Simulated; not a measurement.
# HgCs3O8C, PBE: a self-consistent calculation at fixed positions

Program: an electronic-structure code (development build), plane waves with its own PAW datasets. The cell is a known structure type with other elements put in, at an estimated volume. It was generated, and needn't be a real material.

## Input

Lengths are in Å, energies in eV and positions fractional. Keys for the starting density, mixing and convergence are left out.

```yaml
crystal:
  lattice:
    - [4.811755, 4.970543, 0.0]
    - [4.811755, -4.970543, 0.0]
    - [3.252212, 0.0, -5.029075]
  atoms:
    - { symbol: Hg, position: [0.41528, 0.41528, 0.79619] }
    - { symbol: Cs, position: [0.0055, 0.0055, 0.7153] }
    - { symbol: Cs, position: [0.77035, 0.33365, 0.15714] }
    - { symbol: Cs, position: [0.33365, 0.77035, 0.15714] }
    - { symbol: O, position: [0.3083, 0.3083, 0.1407] }
    - { symbol: O, position: [0.6639, 0.6639, 0.7278] }
    - { symbol: O, position: [0.6616, 0.6616, 0.3377] }
    - { symbol: O, position: [0.9232, 0.9232, 0.304] }
    - { symbol: O, position: [0.4437, 0.1649, 0.7023] }
    - { symbol: O, position: [0.1649, 0.4437, 0.7023] }
    - { symbol: O, position: [0.6468, 0.232, 0.7336] }
    - { symbol: O, position: [0.232, 0.6468, 0.7336] }
    - { symbol: C, position: [0.7554, 0.7554, 0.446] }
kpoints:
  mp_grid: { grid: [3, 3, 4], shift: [0.0, 0.0, 0.0] }
magnetization:
  spin_polarized: false
scf:
  occupations: { method: tetrahedron }
  lower_state_search: "off"
hamiltonian:
  pseudopotentials: { kind: paw }
  xc: pbe
basis:
  ecutwfc: 420
```

## Result

- Free energy: -35602.0647 eV per cell, -2738.6204 eV per atom (its zero depends on the PAW datasets)
- Valence electrons: 99
- k-points at the start of the run: 14
- Spin: not polarised

Electrons near each atom are the smooth valence density's integral over a sphere (radii in Å: Hg 1.40, Cs 1.40, O 0.95, C 1.06). The spheres may overlap, only waves up to 11 Å⁻¹ are summed, and the values aren't ionic charges.

| Atom | Electrons |
|---|---|
| Hg 1 | 19.58 |
| Cs 2 | 6.70 |
| Cs 3 | 6.73 |
| Cs 4 | 6.73 |
| O 5 | 5.72 |
| O 6 | 5.76 |
| O 7 | 5.78 |
| O 8 | 5.79 |
| O 9 | 5.57 |
| O 10 | 5.57 |
| O 11 | 5.54 |
| O 12 | 5.54 |
| C 13 | 5.01 |

Long-wave Fourier components of the smooth valence density, as its integral over the cell times exp(-iG·r), in electrons:

| h k l | d, Å | Re | Im |
|---|---|---|---|
| 0 1 0 | 6.271 | -18.9 | -5.87 |
| 1 0 0 | 6.271 | -18.9 | -5.87 |
| 0 1 1 | 5.113 | 8.13 | -24.2 |
| 1 0 1 | 5.113 | 8.13 | -24.2 |
| 0 0 1 | 5.029 | 0.88 | 22.9 |
| 1 -1 0 | 4.971 | 25.1 | 0.00 |
| 1 1 1 | 4.596 | -16.3 | 7.32 |
| 1 1 0 | 4.040 | 10.9 | 19.0 |
| 1 -1 1 | 3.535 | -3.58 | 4.92 |
| 1 -1 -1 | 3.535 | -3.58 | -4.92 |
| 0 2 1 | 3.374 | 4.45 | 20.3 |
| 2 0 1 | 3.374 | 4.45 | 20.3 |
| 0 1 -1 | 3.302 | -16.7 | 5.21 |
| 1 0 -1 | 3.302 | -16.7 | 5.21 |

This state isn't known to be the ground state.
